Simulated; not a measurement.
# Ce2Ag2Sn6, PBE: a self-consistent calculation at fixed positions

Program: an electronic-structure code (development build), plane waves with its own PAW datasets. The cell is disordered. It was generated, and needn't be a real material.

## Input

Lengths are in Å, energies in eV and positions fractional. Keys for the starting density, mixing and convergence are left out.

```yaml
crystal:
  lattice:
    - [6.11855, 0.265994, 0.939537]
    - [0.272918, 6.329086, -0.089685]
    - [0.601876, -1.945082, 7.353965]
  atoms:
    - { symbol: Ce, position: [0.865329, 0.565976, 0.976269] }
    - { symbol: Ce, position: [0.038391, 0.10584, 0.14509] }
    - { symbol: Ag, position: [0.156589, 0.28433, 0.552409] }
    - { symbol: Ag, position: [0.399874, 0.390275, 0.901938] }
    - { symbol: Sn, position: [0.727043, 0.503316, 0.519984] }
    - { symbol: Sn, position: [0.781483, 0.990106, 0.533447] }
    - { symbol: Sn, position: [0.504933, 0.279755, 0.231196] }
    - { symbol: Sn, position: [0.214637, 0.907288, 0.691589] }
    - { symbol: Sn, position: [0.558464, 0.94307, 0.88668] }
    - { symbol: Sn, position: [0.138528, 0.629787, 0.357954] }
kpoints:
  mp_grid: { grid: [3, 3, 3], shift: [0.5, 0.5, 0.0] }
magnetization:
  spin_polarized: false
scf:
  occupations: { method: fermi_dirac }
  lower_state_search: "off"
hamiltonian:
  pseudopotentials: { kind: paw }
  xc: pbe
basis:
  ecutwfc: 420
```

## Result

- Free energy: -64476.7049 eV per cell, -6447.6705 eV per atom (its zero depends on the PAW datasets)
- Energy extrapolated to zero smearing: -64476.3618 eV per cell
- Valence electrons: 146
- k-points at the start of the run: 14
- Spin: not polarised

Electrons near each atom are the smooth valence density's integral over a sphere (radii in Å: Ce 1.40, Ag 1.40, Sn 1.40). The spheres may overlap, only waves up to 11 Å⁻¹ are summed, and the values aren't ionic charges.

| Atom | Electrons |
|---|---|
| Ce 1 | 9.27 |
| Ce 2 | 9.35 |
| Ag 3 | 18.05 |
| Ag 4 | 17.99 |
| Sn 5 | 12.24 |
| Sn 6 | 12.24 |
| Sn 7 | 12.35 |
| Sn 8 | 12.24 |
| Sn 9 | 12.34 |
| Sn 10 | 12.34 |

Long-wave Fourier components of the smooth valence density, as its integral over the cell times exp(-iG·r), in electrons:

| h k l | d, Å | Re | Im |
|---|---|---|---|
| 0 0 1 | 7.134 | -12.4 | 11.3 |
| 0 1 0 | 6.042 | -7.15 | -20.7 |
| 1 0 0 | 5.987 | -1.60 | -12.1 |
| 0 1 -1 | 5.458 | 5.85 | -10.1 |
| 1 0 1 | 5.264 | -19.4 | -8.65 |
| 1 1 0 | 4.608 | -9.60 | 14.2 |
| 1 -1 1 | 4.145 | -3.57 | -2.69 |
| 1 0 -1 | 4.117 | -28.1 | 8.07 |
| 0 1 1 | 4.065 | -6.19 | 9.56 |
| 1 -1 0 | 3.969 | 14.0 | -5.93 |
| 1 1 -1 | 3.930 | -13.0 | 17.4 |
| 1 1 1 | 3.814 | 12.1 | 0.01 |
| 0 0 2 | 3.567 | 20.8 | 4.64 |
| 0 1 -2 | 3.557 | -1.68 | 12.4 |

This state isn't known to be the ground state.
